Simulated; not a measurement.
# V2Zr4, ωPBEh: a self-consistent calculation at fixed positions

Program: an electronic-structure code (development build), plane waves with its own PAW datasets. The cell is a known structure type with other elements put in, at an estimated volume. It was generated, and needn't be a real material.

## Input

Lengths are in Å, energies in eV and positions fractional. Keys for the starting density, mixing and convergence are left out.

```yaml
crystal:
  lattice:
    - [0.0, 0.0, 5.32713673]
    - [3.28622657, -3.28622657, 2.66356837]
    - [3.28622657, 3.28622657, -2.66356837]
  atoms:
    - { symbol: V, position: [0.25, 0.0, 0.0], spin: 2.0 }
    - { symbol: V, position: [0.75, 0.0, 0.0], spin: -2.0 }
    - { symbol: Zr, position: [0.6543, 0.5, 0.8086] }
    - { symbol: Zr, position: [0.1543, 0.1914, 0.5] }
    - { symbol: Zr, position: [0.3457, 0.5, 0.1914] }
    - { symbol: Zr, position: [0.8457, 0.8086, 0.5] }
kpoints:
  mp_grid: { grid: [4, 4, 4], shift: [0, 0, 0] }
magnetization:
  spin_polarized: true
scf:
  occupations: { method: fermi_dirac }
hamiltonian:
  pseudopotentials: { kind: paw }
  xc: wpbeh
basis:
  ecutwfc: 420
```

## Result

- Free energy: -22561.3900 eV per cell, -3760.2317 eV per atom (its zero depends on the PAW datasets)
- Energy extrapolated to zero smearing: -22561.2919 eV per cell
- Valence electrons: 74
- k-points at the start of the run: 13
- Spin: collinear
- Total spin moment of the cell: about 0.0 μB

Electrons near each atom are the smooth valence density's integral over a sphere (radii in Å: V 1.40, Zr 1.40). The spheres may overlap, only waves up to 11 Å⁻¹ are summed, and the values aren't ionic charges. The spin moments are the program's own, from other spheres that don't overlap.

| Atom | Electrons | Spin moment, μB |
|---|---|---|
| V 1 | 12.43 | 1.99 |
| V 2 | 12.43 | -1.99 |
| Zr 3 | 10.12 | 0.00 |
| Zr 4 | 10.12 | 0.00 |
| Zr 5 | 10.12 | 0.00 |
| Zr 6 | 10.12 | 0.00 |

Long-wave Fourier components of the smooth valence density, as its integral over the cell times exp(-iG·r), in electrons:

| h k l | d, Å | Re | Im |
|---|---|---|---|
| 0 1 0 | 4.647 | 10.2 | 0.00 |
| 0 0 1 | 4.647 | 10.2 | 0.00 |
| 0 1 1 | 3.286 | 8.38 | 0.00 |
| 0 1 -1 | 3.286 | 8.38 | 0.00 |
| 2 1 -1 | 2.664 | 5.09 | 0.00 |
| 1 1 1 | 2.574 | 14.7 | 0.00 |
| 1 2 0 | 2.574 | -14.7 | 0.00 |
| 1 2 -1 | 2.574 | 14.7 | 0.00 |
| 1 -1 0 | 2.574 | 14.7 | 0.00 |
| 1 -1 -1 | 2.574 | -14.7 | 0.00 |
| 1 0 1 | 2.574 | -14.7 | 0.00 |
| 1 0 -2 | 2.574 | 14.7 | 0.00 |
| 1 1 -2 | 2.574 | -14.7 | 0.00 |
| 0 2 0 | 2.324 | 15.3 | 0.00 |

This state isn't known to be the ground state.
